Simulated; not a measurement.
# S4Cs2Pd3, PBE: a self-consistent calculation at fixed positions

Program: an electronic-structure code (development build), plane waves with its own PAW datasets. The cell is strained, with displaced atoms. It was generated, and needn't be a real material.

## Input

Lengths are in Å, energies in eV and positions fractional. Keys for the starting density, mixing and convergence are left out.

```yaml
crystal:
  lattice:
    - [3.059138, -0.029577, 5.328152]
    - [3.125519, -7.046176, 0.000559]
    - [3.125198, -0.000278, -5.365748]
  atoms:
    - { symbol: S, position: [0.574112, 0.207329, 0.220974] }
    - { symbol: S, position: [0.220153, 0.216156, 0.554022] }
    - { symbol: S, position: [0.433672, 0.794035, 0.770856] }
    - { symbol: S, position: [0.774092, 0.784107, 0.449244] }
    - { symbol: Cs, position: [0.161186, 0.672564, 0.1606] }
    - { symbol: Cs, position: [0.836781, 0.326853, 0.837649] }
    - { symbol: Pd, position: [0.509997, 0.002995, 0.514149] }
    - { symbol: Pd, position: [0.008204, 0.996761, 0.512991] }
    - { symbol: Pd, position: [0.499469, 0.999992, 0.991463] }
kpoints:
  mp_grid: { grid: [4, 3, 4], shift: [0.0, 0.5, 0.0] }
magnetization:
  spin_polarized: false
scf:
  occupations: { method: fermi_dirac }
  lower_state_search: "off"
hamiltonian:
  pseudopotentials: { kind: paw }
  xc: pbe
basis:
  ecutwfc: 420
```

## Result

- Free energy: -35874.9147 eV per cell, -3986.1016 eV per atom (its zero depends on the PAW datasets)
- Energy extrapolated to zero smearing: -35874.9139 eV per cell
- Valence electrons: 96
- k-points at the start of the run: 26
- Spin: not polarised

Electrons near each atom are the smooth valence density's integral over a sphere (radii in Å: S 1.32, Cs 1.40, Pd 1.40). The spheres may overlap, only waves up to 11 Å⁻¹ are summed, and the values aren't ionic charges.

| Atom | Electrons |
|---|---|
| S 1 | 5.49 |
| S 2 | 5.51 |
| S 3 | 5.61 |
| S 4 | 5.43 |
| Cs 5 | 6.69 |
| Cs 6 | 6.69 |
| Pd 7 | 17.57 |
| Pd 8 | 17.68 |
| Pd 9 | 17.59 |

Long-wave Fourier components of the smooth valence density, as the integral over the cell of the density times exp(-iG·r), in electrons:

| h k l | d, Å | Re | Im |
|---|---|---|---|
| 0 1 0 | 7.031 | 47.8 | 0.00 |
| 1 0 -1 | 5.347 | -13.1 | 0.85 |
| 0 1 1 | 5.036 | -16.4 | 3.24 |
| 0 0 1 | 5.017 | -16.1 | 3.56 |
| 1 1 0 | 4.998 | -16.1 | 0.58 |
| 1 0 0 | 4.962 | -15.7 | 0.40 |
| 1 1 -1 | 4.267 | -20.3 | 0.68 |
| 1 -1 -1 | 4.245 | -21.3 | 0.77 |
| 0 2 1 | 3.544 | -18.4 | 2.68 |
| 1 2 0 | 3.538 | -17.9 | 0.76 |
| 0 1 -1 | 3.525 | -17.5 | -3.15 |
| 0 2 0 | 3.515 | 22.7 | 0.08 |
| 1 -1 0 | 3.499 | -18.4 | -0.25 |
| 1 1 1 | 3.092 | 5.24 | -1.24 |

This state isn't known to be the ground state.
